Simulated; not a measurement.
# YBaFe2O5, r2SCAN: a self-consistent calculation at fixed positions

Program: an electronic-structure code (development build), plane waves with its own PAW datasets. The cell is strained, with displaced atoms. It was generated, and needn't be a real material.

## Input

Lengths are in Å, energies in eV and positions fractional. Keys for the starting density, mixing and convergence are left out.

```yaml
crystal:
  lattice:
    - [3.915257, -0.057305, 0.045439]
    - [-0.057016, 3.928291, -0.067827]
    - [0.087396, -0.131118, 7.668401]
  atoms:
    - { symbol: "Y", position: [0.004822, 0.008034, 0.508955] }
    - { symbol: Ba, position: [0.974909, 0.979051, 0.003018] }
    - { symbol: Fe, position: [0.491166, 0.498382, 0.255656] }
    - { symbol: Fe, position: [0.489487, 0.517701, 0.735503] }
    - { symbol: O, position: [0.501458, 0.501458, 0.000912] }
    - { symbol: O, position: [0.4971, 0.996001, 0.30551] }
    - { symbol: O, position: [0.508835, 0.978323, 0.677217] }
    - { symbol: O, position: [0.012772, 0.510777, 0.321432] }
    - { symbol: O, position: [0.004184, 0.497496, 0.694812] }
kpoints:
  mp_grid: { grid: [5, 5, 3], shift: [0.0, 0.5, 0.5] }
magnetization:
  spin_polarized: false
scf:
  occupations: { method: fermi_dirac }
  lower_state_search: "off"
hamiltonian:
  pseudopotentials: { kind: paw }
  xc: r2scan
basis:
  ecutwfc: 500
```

## Result

- Free energy: -21644.7573 eV per cell, -2404.9730 eV per atom (its zero depends on the PAW datasets)
- Energy extrapolated to zero smearing: -21644.5898 eV per cell
- Valence electrons: 83
- k-points at the start of the run: 38
- Spin: not polarised

Electrons near each atom are the smooth valence density's integral over a sphere (radii in Å: Y 1.40, Ba 1.40, Fe 1.40, O 0.95). The spheres may overlap, only waves up to 11 Å⁻¹ are summed, and the values aren't ionic charges.

| Atom | Electrons |
|---|---|
| Y 1 | 8.84 |
| Ba 2 | 7.38 |
| Fe 3 | 16.07 |
| Fe 4 | 16.11 |
| O 5 | 5.67 |
| O 6 | 5.69 |
| O 7 | 5.73 |
| O 8 | 5.69 |
| O 9 | 5.72 |

Long-wave Fourier components of the smooth valence density, as the integral over the cell of the density times exp(-iG·r), in electrons:

| h k l | d, Å | Re | Im |
|---|---|---|---|
| 0 0 1 | 7.664 | -6.35 | 0.26 |
| 0 1 0 | 3.925 | -18.9 | 2.78 |
| 1 0 0 | 3.913 | -18.9 | -1.27 |
| 0 0 2 | 3.832 | -22.7 | -2.44 |
| 0 1 -1 | 3.543 | -3.68 | 0.47 |
| 1 0 1 | 3.517 | -5.61 | 1.91 |
| 1 0 -1 | 3.454 | -4.76 | 0.37 |
| 0 1 1 | 3.447 | -6.79 | 0.27 |
| 1 -1 0 | 2.812 | 16.5 | 3.72 |
| 0 1 -2 | 2.790 | 24.7 | -0.84 |
| 1 0 2 | 2.769 | 25.1 | 3.73 |
| 1 1 0 | 2.733 | 16.1 | 0.71 |
| 1 0 -2 | 2.708 | 23.9 | -0.01 |
| 0 1 2 | 2.697 | 24.5 | -2.05 |

This state isn't known to be the ground state. Spin polarisation was switched off, and a magnetic state may lie much lower.
